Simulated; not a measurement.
# GeCu2Se4Cd, PBE with spin-orbit coupling: a self-consistent calculation at fixed positions

Program: an electronic-structure code (development build), plane waves with its own PAW datasets. The cell is strained, with displaced atoms. It was generated, and needn't be a real material.

## Input

Lengths are in Å, energies in eV and positions fractional. Keys for the starting density, mixing and convergence are left out.

```yaml
crystal:
  lattice:
    - [-0.034591, 5.840649, 0.02269]
    - [5.802782, -0.034591, -0.035529]
    - [2.918255, 2.881213, -5.598676]
  atoms:
    - { symbol: Ge, position: [0.498931, 0.505583, 0.982255] }
    - { symbol: Cu, position: [0.27822, 0.756978, 0.47172], spin: 1, spin_axis: [0.4205, 0.41516, -0.80673] }
    - { symbol: Cu, position: [0.750217, 0.267929, 0.47595], spin: 1, spin_axis: [0.4205, 0.41516, -0.80673] }
    - { symbol: Se, position: [0.388044, 0.414238, 0.733479] }
    - { symbol: Se, position: [0.56062, 0.089989, 0.28992] }
    - { symbol: Se, position: [0.879849, 0.912209, 0.749409] }
    - { symbol: Se, position: [0.115278, 0.63405, 0.246169] }
    - { symbol: Cd, position: [0.922638, 0.012395, 0.989379] }
kpoints:
  mp_grid: { grid: [4, 4, 3], shift: [0.5, 0.0, 0.0] }
magnetization:
  noncollinear: true
  spin_orbit: true
scf:
  occupations: { method: fermi_dirac, width: 0.0136 }
hamiltonian:
  pseudopotentials: { kind: paw_fr }
  xc: pbe
basis:
  ecutwfc: 420
```

## Result

- Free energy: -47680.0564 eV per cell, -5960.0070 eV per atom (its zero depends on the PAW datasets)
- Energy extrapolated to zero smearing: -47680.0563 eV per cell
- Valence electrons: 136
- k-points at the start of the run: 48
- Spin: spinor wavefunctions, with every site's spin moment under 0.01 μB

Electrons near each atom are the smooth valence density's integral over a sphere (radii in Å: Ge 1.40, Cu 1.40, Se 1.40, Cd 1.40). The spheres may overlap, only waves up to 11 Å⁻¹ are summed, and the values aren't ionic charges.

| Atom | Electrons |
|---|---|
| Ge 1 | 12.80 |
| Cu 2 | 18.87 |
| Cu 3 | 18.42 |
| Se 4 | 15.11 |
| Se 5 | 15.38 |
| Se 6 | 15.46 |
| Se 7 | 15.04 |
| Cd 8 | 19.17 |

Long-wave Fourier components of the smooth valence density, as its integral over the cell times exp(-iG·r), in electrons:

| h k l | d, Å | Re | Im |
|---|---|---|---|
| 0 0 1 | 5.592 | -9.45 | -2.82 |
| 1 0 0 | 5.193 | -2.73 | 4.70 |
| 0 1 1 | 5.176 | 7.86 | -0.22 |
| 1 0 1 | 5.161 | 4.97 | 8.79 |
| 0 1 0 | 5.125 | 6.35 | 2.25 |
| 1 -1 0 | 4.141 | -8.09 | 10.1 |
| 1 1 1 | 4.092 | -7.68 | 19.5 |
| 1 -1 -1 | 3.350 | 61.4 | -44.3 |
| 1 1 2 | 3.307 | 49.7 | -31.5 |
| 1 -1 1 | 3.305 | 45.0 | 59.9 |
| 1 1 0 | 3.297 | 52.9 | 43.2 |
| 0 1 2 | 3.154 | 3.61 | 1.97 |
| 1 0 -1 | 3.153 | 13.4 | 4.04 |
| 1 0 2 | 3.131 | -2.85 | 4.87 |

This state isn't known to be the ground state.
